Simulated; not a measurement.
# CH4, PBE: a self-consistent calculation at fixed positions

Program: an electronic-structure code (development build), plane waves with its own PAW datasets. The system is an isolated atom, molecule or cluster in a periodic box.

## Input

Lengths are in Å, energies in eV and positions fractional. Keys for the starting density, mixing and convergence are left out.

```yaml
crystal:
  lattice:
    - [9.783091, 0.0, 0.0]
    - [0.0, 10.033104, 0.0]
    - [0.0, 0.0, 10.043985]
  atoms:
    - { symbol: C, position: [0.490393884, 0.497171017, 0.506354946] }
    - { symbol: H, position: [0.571900336, 0.417431914, 0.527707222] }
    - { symbol: H, position: [0.441469789, 0.468608945, 0.416979694] }
    - { symbol: H, position: [0.428099664, 0.513453259, 0.583020306] }
    - { symbol: H, position: [0.556599729, 0.582568086, 0.477484845] }
kpoints:
  mp_grid: { grid: [1, 1, 1], shift: [0.0, 0.0, 0.0] }
magnetization:
  spin_polarized: false
scf:
  occupations: { method: gaussian, width: 0.0722 }
  lower_state_search: "off"
hamiltonian:
  pseudopotentials: { kind: paw }
  xc: pbe
basis:
  ecutwfc: 420
```

## Result

- Free energy: -315.3787 eV per cell, -63.0757 eV per atom (its zero depends on the PAW datasets)
- Energy extrapolated to zero smearing: -315.3787 eV per cell
- Valence electrons: 8
- k-points at the start of the run: 1
- Spin: not polarised

Electrons near each atom are the smooth valence density's integral over a sphere (radii in Å: C 1.06, H 0.66). The spheres may overlap, only waves up to 11 Å⁻¹ are summed, and the values aren't ionic charges.

| Atom | Electrons |
|---|---|
| C 1 | 4.66 |
| H 2 | 0.80 |
| H 3 | 0.91 |
| H 4 | 1.00 |
| H 5 | 0.85 |

Long-wave Fourier components of the smooth valence density, as its integral over the cell times exp(-iG·r), in electrons:

| h k l | d, Å | Re | Im |
|---|---|---|---|
| 0 0 1 | 10.044 | -7.39 | 0.19 |
| 0 1 0 | 10.033 | -7.38 | -0.17 |
| 1 0 0 | 9.783 | -7.33 | -0.24 |
| 0 1 1 | 7.098 | 6.84 | -0.03 |
| 0 1 -1 | 7.098 | 6.80 | 0.33 |
| 1 0 1 | 7.008 | 6.79 | 0.00 |
| 1 0 -1 | 7.008 | 6.78 | 0.32 |
| 1 1 0 | 7.004 | 6.78 | 0.46 |
| 1 -1 0 | 7.004 | 6.77 | 0.16 |
| 1 1 1 | 5.745 | -6.31 | -0.11 |
| 1 1 -1 | 5.745 | -6.25 | -0.59 |
| 1 -1 1 | 5.745 | -6.26 | -0.03 |
| 1 -1 -1 | 5.745 | -6.27 | -0.16 |
| 0 0 2 | 5.022 | 5.84 | -0.32 |

This state isn't known to be the ground state.
